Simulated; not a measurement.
# Co2As2Se2, PBE: a self-consistent calculation at fixed positions

Program: an electronic-structure code (development build), plane waves with its own PAW datasets. The cell is a known structure type with other elements put in, at an estimated volume. It was generated, and needn't be a real material.

## Input

Lengths are in Å, energies in eV and positions fractional. Keys for the starting density, mixing and convergence are left out.

```yaml
crystal:
  lattice:
    - [4.801647, 0.0, 0.0]
    - [0.0, 5.771042, 0.0]
    - [-0.012269, 0.0, 3.513907]
  atoms:
    - { symbol: Co, position: [0.24824, 0.0, 0.2448] }
    - { symbol: Co, position: [0.75176, 0.5, 0.7552] }
    - { symbol: As, position: [0.04766, 0.37149, 0.25547] }
    - { symbol: As, position: [0.95234, 0.87149, 0.74453] }
    - { symbol: Se, position: [0.44104, 0.62236, 0.24239] }
    - { symbol: Se, position: [0.55896, 0.12236, 0.75761] }
kpoints:
  mp_grid: { grid: [4, 3, 5], shift: [0.5, 0.0, 0.5] }
magnetization:
  spin_polarized: false
scf:
  occupations: { method: fermi_dirac, width: 0.0337 }
  lower_state_search: "off"
hamiltonian:
  pseudopotentials: { kind: paw }
  xc: pbe
basis:
  ecutwfc: 420
```

## Result

- Free energy: -30904.7965 eV per cell, -5150.7994 eV per atom (its zero depends on the PAW datasets)
- Energy extrapolated to zero smearing: -30904.7946 eV per cell
- Valence electrons: 96
- k-points at the start of the run: 20
- Spin: not polarised

Electrons near each atom are the smooth valence density's integral over a sphere (radii in Å: Co 1.39, As 1.40, Se 1.40). The spheres may overlap, only waves up to 11 Å⁻¹ are summed, and the values aren't ionic charges.

| Atom | Electrons |
|---|---|
| Co 1 | 17.10 |
| Co 2 | 17.10 |
| As 3 | 14.19 |
| As 4 | 14.19 |
| Se 5 | 15.19 |
| Se 6 | 15.19 |

Long-wave Fourier components of the smooth valence density, as the integral over the cell of the density times exp(-iG·r), in electrons:

| h k l | d, Å | Re | Im |
|---|---|---|---|
| 1 0 0 | 4.802 | -0.79 | 0.00 |
| 1 1 0 | 3.691 | 1.31 | -16.8 |
| 1 -1 0 | 3.691 | -1.31 | -16.8 |
| 0 0 1 | 3.514 | 1.27 | 0.00 |
| 0 1 1 | 3.001 | 0.58 | 4.14 |
| 0 1 -1 | 3.001 | -0.58 | -4.14 |
| 0 2 0 | 2.885 | 24.6 | -1.67 |
| 1 0 -1 | 2.840 | 36.2 | 0.00 |
| 1 0 1 | 2.831 | -39.2 | 0.00 |
| 1 1 -1 | 2.549 | 25.1 | 0.84 |
| 1 -1 -1 | 2.549 | -25.1 | 0.84 |
| 1 1 1 | 2.542 | -24.3 | -2.11 |
| 1 -1 1 | 2.542 | 24.3 | -2.11 |
| 1 2 0 | 2.473 | -1.02 | 34.2 |

This state isn't known to be the ground state. Spin polarisation was switched off, and a magnetic state may lie much lower.
